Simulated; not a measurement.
# Er4Ag4, a composed functional: a self-consistent calculation at fixed positions

Program: an electronic-structure code (development build), plane waves with its own PAW datasets. The cell is a known structure type with other elements put in, at an estimated volume. It was generated, and needn't be a real material.

## Input

Lengths are in Å, energies in eV and positions fractional. Keys for the starting density, mixing and convergence are left out.

```yaml
crystal:
  lattice:
    - [8.200426, 0.0, 0.0]
    - [0.0, 4.61599, 0.0]
    - [0.0, 0.0, 6.253258]
  atoms:
    - { symbol: Er, position: [0.167, 0.25, 0.147] }
    - { symbol: Er, position: [0.333, 0.75, 0.647] }
    - { symbol: Er, position: [0.667, 0.25, 0.353] }
    - { symbol: Er, position: [0.833, 0.75, 0.853] }
    - { symbol: Ag, position: [0.041, 0.25, 0.603] }
    - { symbol: Ag, position: [0.459, 0.75, 0.103] }
    - { symbol: Ag, position: [0.541, 0.25, 0.897] }
    - { symbol: Ag, position: [0.959, 0.75, 0.397] }
kpoints:
  mp_grid: { grid: [3, 4, 3], shift: [0.5, 0.5, 0.0] }
magnetization:
  spin_polarized: false
scf:
  occupations: { method: gaussian, width: 0.1818 }
  lower_state_search: standard
hamiltonian:
  pseudopotentials: { kind: paw }
  xc: { exchange: r2scan, correlation: pbe }
basis:
  ecutwfc: 500
```

## Result

- Free energy: -78792.9687 eV per cell, -9849.1211 eV per atom (its zero depends on the PAW datasets)
- Energy extrapolated to zero smearing: -78792.4073 eV per cell
- Valence electrons: 164
- k-points at the start of the run: 8
- Spin: not polarised

Electrons near each atom are the smooth valence density's integral over a sphere (radii in Å: Er 1.40, Ag 1.40). The spheres may overlap, only waves up to 11 Å⁻¹ are summed, and the values aren't ionic charges.

| Atom | Electrons |
|---|---|
| Er 1 | 19.83 |
| Er 2 | 19.83 |
| Er 3 | 19.83 |
| Er 4 | 19.83 |
| Ag 5 | 18.12 |
| Ag 6 | 18.12 |
| Ag 7 | 18.12 |
| Ag 8 | 18.12 |

Long-wave Fourier components of the smooth valence density, as the integral over the cell of the density times exp(-iG·r), in electrons:

| h k l | d, Å | Re | Im |
|---|---|---|---|
| 1 0 1 | 4.973 | -28.1 | 0.00 |
| 1 0 -1 | 4.973 | -28.1 | 0.00 |
| 2 0 0 | 4.100 | 18.3 | 0.00 |
| 0 1 1 | 3.714 | -17.2 | 0.00 |
| 0 1 -1 | 3.714 | 17.2 | 0.00 |
| 2 0 1 | 3.429 | -26.8 | 0.00 |
| 2 0 -1 | 3.429 | 26.8 | 0.00 |
| 1 1 1 | 3.383 | -21.4 | 0.00 |
| 1 1 -1 | 3.383 | -21.4 | 0.00 |
| 1 -1 1 | 3.383 | 21.4 | 0.00 |
| 1 -1 -1 | 3.383 | 21.4 | 0.00 |
| 0 0 2 | 3.127 | -2.22 | 0.00 |
| 2 1 0 | 3.066 | -76.2 | 0.00 |
| 2 -1 0 | 3.066 | 76.2 | 0.00 |

This state isn't known to be the ground state. Spin polarisation was switched off, and a magnetic state may lie much lower.
